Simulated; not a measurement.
# Y2Ge2Al2, a composed functional: a self-consistent calculation at fixed positions

Program: an electronic-structure code (development build), plane waves with its own PAW datasets. The cell is a known structure type with other elements put in, at an estimated volume. It was generated, and needn't be a real material.

## Input

Lengths are in Å, energies in eV and positions fractional. Keys for the starting density, mixing and convergence are left out.

```yaml
crystal:
  lattice:
    - [4.059471, 0.0, 0.0]
    - [2.029735, -5.232561, 0.0]
    - [0.0, 0.0, -5.800971]
  atoms:
    - { symbol: "Y", position: [0.3058, 0.3884, 0.75] }
    - { symbol: "Y", position: [0.6942, 0.6116, 0.25] }
    - { symbol: Ge, position: [0.5992, 0.8016, 0.75] }
    - { symbol: Ge, position: [0.4008, 0.1984, 0.25] }
    - { symbol: Al, position: [0.0, 0.0, 0.0] }
    - { symbol: Al, position: [0.0, 0.0, 0.5] }
kpoints:
  mp_grid: { grid: [5, 4, 3], shift: [0.5, 0.5, 0.5] }
magnetization:
  spin_polarized: false
scf:
  occupations: { method: methfessel_paxton, width: 0.0395 }
  lower_state_search: "off"
hamiltonian:
  pseudopotentials: { kind: paw }
  xc: { exchange: r2scan, correlation: pbesol }
basis:
  ecutwfc: 500
```

## Result

- Free energy: -17438.9319 eV per cell, -2906.4886 eV per atom (its zero depends on the PAW datasets)
- Energy extrapolated to zero smearing: -17438.9320 eV per cell
- Valence electrons: 56
- k-points at the start of the run: 20
- Spin: not polarised

Electrons near each atom are the smooth valence density's integral over a sphere (radii in Å: Y 1.40, Ge 1.40, Al 1.40). The spheres may overlap, only waves up to 11 Å⁻¹ are summed, and the values aren't ionic charges.

| Atom | Electrons |
|---|---|
| Y 1 | 8.85 |
| Y 2 | 8.85 |
| Ge 3 | 13.21 |
| Ge 4 | 13.21 |
| Al 5 | 2.08 |
| Al 6 | 2.08 |

Long-wave Fourier components of the smooth valence density, as its integral over the cell times exp(-iG·r), in electrons:

| h k l | d, Å | Re | Im |
|---|---|---|---|
| 0 1 0 | 5.233 | -1.30 | 0.00 |
| 0 1 1 | 3.885 | -12.2 | 0.00 |
| 0 1 -1 | 3.885 | 12.2 | 0.00 |
| 1 1 0 | 3.785 | -20.2 | 0.00 |
| 1 0 0 | 3.785 | -20.2 | 0.00 |
| 1 1 1 | 3.170 | 1.45 | 0.00 |
| 1 1 -1 | 3.170 | -1.45 | 0.00 |
| 1 0 1 | 3.170 | -1.44 | 0.00 |
| 1 0 -1 | 3.170 | 1.44 | 0.00 |
| 0 0 2 | 2.901 | -28.3 | 0.00 |
| 1 2 0 | 2.646 | 13.4 | 0.00 |
| 1 -1 0 | 2.646 | 13.4 | 0.00 |
| 0 2 0 | 2.616 | -12.5 | 0.00 |
| 0 1 2 | 2.537 | 1.09 | 0.00 |

This state isn't known to be the ground state.
